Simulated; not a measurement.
# Ni2As4, a composed functional: a self-consistent calculation at fixed positions

Program: an electronic-structure code (development build), plane waves with its own PAW datasets. The cell is a known structure type with other elements put in, at an estimated volume. It was generated, and needn't be a real material.

## Input

Lengths are in Å, energies in eV and positions fractional. Keys for the starting density, mixing and convergence are left out.

```yaml
crystal:
  lattice:
    - [3.350892, 2.956402, 0.0]
    - [3.350892, -2.956402, 0.0]
    - [2.931133, 0.0, -5.155541]
  atoms:
    - { symbol: Ni, position: [0.5, 0.0, 0.0] }
    - { symbol: Ni, position: [0.0, 0.5, 0.5] }
    - { symbol: As, position: [0.3148, 0.0842, 0.6639] }
    - { symbol: As, position: [0.9158, 0.6852, 0.8361] }
    - { symbol: As, position: [0.6852, 0.9158, 0.3361] }
    - { symbol: As, position: [0.0842, 0.3148, 0.1639] }
kpoints:
  mp_grid: { grid: [3, 3, 2], shift: [0, 0, 0] }
magnetization:
  spin_polarized: false
scf:
  occupations: { method: cold, width: 0.101 }
hamiltonian:
  pseudopotentials: { kind: paw }
  xc: { preset: r2scan0, exx: 0.082 }
basis:
  ecutwfc: 500
```

## Result

The hybrid ran on the mesh above. Its free energy and density were then corrected to a 4×4×4 mesh, by adding the change that an r2SCAN run showed between the two meshes.

- Free energy: -31146.7001 eV per cell, -5191.1167 eV per atom (its zero depends on the PAW datasets)
- Valence electrons: 96
- k-points at the start of the run: 8
- Spin: not polarised

Electrons near each atom are the smooth valence density's integral over a sphere (radii in Å: Ni 1.38, As 1.40). The spheres may overlap, only waves up to 11 Å⁻¹ are summed, and the values aren't ionic charges.

| Atom | Electrons |
|---|---|
| Ni 1 | 17.95 |
| Ni 2 | 17.95 |
| As 3 | 14.39 |
| As 4 | 14.39 |
| As 5 | 14.39 |
| As 6 | 14.39 |

Long-wave Fourier components of the smooth valence density, as the integral over the cell of the density times exp(-iG·r), in electrons:

| h k l | d, Å | Re | Im |
|---|---|---|---|
| 1 0 0 | 4.150 | 11.1 | 0.00 |
| 0 1 0 | 4.150 | 11.1 | 0.00 |
| 1 0 1 | 3.991 | -7.09 | 0.00 |
| 0 1 1 | 3.991 | 7.09 | 0.00 |
| 1 -1 0 | 2.956 | -22.3 | 0.00 |
| 1 1 0 | 2.913 | -58.8 | 0.00 |
| 0 1 -1 | 2.789 | 20.8 | 0.00 |
| 1 0 -1 | 2.789 | -20.8 | 0.00 |
| 1 1 2 | 2.705 | -31.4 | 0.00 |
| 1 0 2 | 2.647 | -27.1 | 0.00 |
| 0 1 2 | 2.647 | -27.1 | 0.00 |
| 0 0 2 | 2.578 | 8.21 | 0.00 |
| 1 -1 1 | 2.565 | 30.5 | 0.00 |
| 1 -1 -1 | 2.565 | -30.5 | 0.00 |

This state isn't known to be the ground state. Spin polarisation was switched off, and a magnetic state may lie much lower.
